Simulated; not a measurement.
# Cd4P6Br2, a composed functional: a self-consistent calculation at fixed positions

Program: an electronic-structure code (development build), plane waves with its own PAW datasets. The cell matches entry 1001296 of the Crystallography Open Database, at 1.043 times its volume per atom.

## Input

Lengths are in Å, energies in eV and positions fractional. Keys for the starting density, mixing and convergence are left out.

```yaml
crystal:
  lattice:
    - [4.095608, 4.608256, 0.0]
    - [4.095608, -4.608256, 0.0]
    - [1.366149, 0.0, -7.51741]
  atoms:
    - { symbol: Cd, position: [0.147, 0.853, 0.0] }
    - { symbol: Cd, position: [0.853, 0.147, 0.5] }
    - { symbol: Cd, position: [0.651, 0.357, 0.92] }
    - { symbol: Cd, position: [0.357, 0.651, 0.42] }
    - { symbol: P, position: [0.168, 0.092, 0.685] }
    - { symbol: P, position: [0.092, 0.168, 0.185] }
    - { symbol: P, position: [0.042, 0.458, 0.995] }
    - { symbol: P, position: [0.458, 0.042, 0.495] }
    - { symbol: P, position: [0.418, 0.338, 0.21] }
    - { symbol: P, position: [0.338, 0.418, 0.71] }
    - { symbol: Br, position: [0.623, 0.875, 0.93] }
    - { symbol: Br, position: [0.875, 0.623, 0.43] }
kpoints:
  mp_grid: { grid: [3, 3, 3], shift: [0.5, 0.5, 0.5] }
magnetization:
  spin_polarized: false
scf:
  occupations: { method: fermi_dirac }
  lower_state_search: "off"
hamiltonian:
  pseudopotentials: { kind: paw }
  xc: { exchange: slater, correlation: pbe }
basis:
  ecutwfc: 420
```

## Result

- Free energy: -41826.5820 eV per cell, -3485.5485 eV per atom (its zero depends on the PAW datasets)
- Energy extrapolated to zero smearing: -41826.5806 eV per cell
- Valence electrons: 124
- k-points at the start of the run: 10
- Spin: not polarised

Electrons near each atom are the smooth valence density's integral over a sphere (radii in Å: Cd 1.40, P 1.39, Br 1.40). The spheres may overlap, only waves up to 11 Å⁻¹ are summed, and the values aren't ionic charges.

| Atom | Electrons |
|---|---|
| Cd 1 | 18.76 |
| Cd 2 | 18.76 |
| Cd 3 | 18.75 |
| Cd 4 | 18.75 |
| P 5 | 4.61 |
| P 6 | 4.61 |
| P 7 | 4.41 |
| P 8 | 4.41 |
| P 9 | 4.41 |
| P 10 | 4.41 |
| Br 11 | 5.94 |
| Br 12 | 5.94 |

Long-wave Fourier components of the smooth valence density, as the integral over the cell of the density times exp(-iG·r), in electrons:

| h k l | d, Å | Re | Im |
|---|---|---|---|
| 0 1 0 | 6.067 | -0.33 | -4.13 |
| 1 0 0 | 6.067 | -0.33 | -4.13 |
| 0 1 1 | 5.066 | 10.1 | 5.16 |
| 1 0 1 | 5.066 | -10.1 | -5.16 |
| 1 -1 0 | 4.608 | -12.4 | 0.00 |
| 0 1 -1 | 4.438 | -11.2 | 0.30 |
| 1 0 -1 | 4.438 | 11.2 | -0.30 |
| 1 1 0 | 4.030 | 48.5 | -1.66 |
| 1 -1 1 | 3.929 | 10.6 | -45.6 |
| 1 -1 -1 | 3.929 | -10.6 | -45.6 |
| 0 0 2 | 3.759 | 48.9 | 26.0 |
| 0 1 2 | 3.407 | 1.12 | -8.55 |
| 1 0 2 | 3.407 | 1.12 | -8.55 |
| 0 2 0 | 3.033 | -11.7 | 0.30 |

This state isn't known to be the ground state.
